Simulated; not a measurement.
# Pt4Gd2Sn2, a composed functional: a self-consistent calculation at fixed positions

Program: an electronic-structure code (development build), plane waves with its own PAW datasets. The cell is strained, with displaced atoms. It was generated, and needn't be a real material.

## Input

Lengths are in Å, energies in eV and positions fractional. Keys for the starting density, mixing and convergence are left out.

```yaml
crystal:
  lattice:
    - [2.304897, 4.047895, 0.029712]
    - [-2.348422, 4.073024, -0.01241]
    - [0.084272, 0.019986, 8.833065]
  atoms:
    - { symbol: Pt, position: [0.356406, 0.316018, 0.57961] }
    - { symbol: Pt, position: [0.6654, 0.678376, 0.092464] }
    - { symbol: Pt, position: [0.335771, 0.325194, 0.914062] }
    - { symbol: Pt, position: [0.670246, 0.662016, 0.399858] }
    - { symbol: Gd, position: [0.327696, 0.32805, 0.257093] }
    - { symbol: Gd, position: [0.669008, 0.648691, 0.745662] }
    - { symbol: Sn, position: [0.97739, 0.020405, 0.003807] }
    - { symbol: Sn, position: [0.968059, 0.016777, 0.511445] }
kpoints:
  mp_grid: { grid: [5, 5, 2], shift: [0.0, 0.5, 0.5] }
magnetization:
  spin_polarized: true
scf:
  occupations: { method: fermi_dirac }
hamiltonian:
  pseudopotentials: { kind: paw }
  xc: { exchange: rpw86, correlation: pbe }
basis:
  ecutwfc: 420
```

## Result

- Free energy: -81350.0234 eV per cell, -10168.7529 eV per atom (its zero depends on the PAW datasets)
- Energy extrapolated to zero smearing: -81349.9569 eV per cell
- Valence electrons: 136
- k-points at the start of the run: 25
- Spin: collinear
- Total spin moment of the cell: about 14.1 μB

Electrons near each atom are the smooth valence density's integral over a sphere (radii in Å: Pt 1.40, Gd 1.40, Sn 1.40). The spheres may overlap, only waves up to 11 Å⁻¹ are summed, and the values aren't ionic charges. The spin moments are the program's own, from other spheres that don't overlap.

| Atom | Electrons | Spin moment, μB |
|---|---|---|
| Pt 1 | 17.08 | -0.01 |
| Pt 2 | 17.03 | -0.01 |
| Pt 3 | 16.99 | -0.01 |
| Pt 4 | 17.04 | -0.01 |
| Gd 5 | 15.80 | 6.92 |
| Gd 6 | 15.74 | 6.94 |
| Sn 7 | 12.34 | -0.01 |
| Sn 8 | 12.41 | -0.01 |

Long-wave Fourier components of the smooth valence density, as the integral over the cell of the density times exp(-iG·r), in electrons:

| h k l | d, Å | Re | Im |
|---|---|---|---|
| 0 0 1 | 8.832 | -1.03 | -1.81 |
| 0 0 2 | 4.416 | 18.3 | -0.49 |
| 1 1 0 | 4.060 | -20.2 | 0.48 |
| 0 1 0 | 4.056 | -18.4 | -4.10 |
| 1 0 0 | 4.018 | -21.1 | 4.58 |
| 0 1 -1 | 3.705 | -3.06 | 0.81 |
| 1 1 1 | 3.696 | -3.24 | 2.08 |
| 1 0 1 | 3.683 | 3.11 | -0.62 |
| 1 1 -1 | 3.683 | 1.42 | -4.93 |
| 0 1 1 | 3.666 | 4.56 | 1.83 |
| 1 0 -1 | 3.632 | -0.28 | -1.01 |
| 0 1 -2 | 3.008 | 17.4 | -0.86 |
| 1 0 2 | 2.999 | 18.0 | -0.34 |
| 1 1 2 | 2.996 | 16.2 | 2.54 |

This state isn't known to be the ground state.
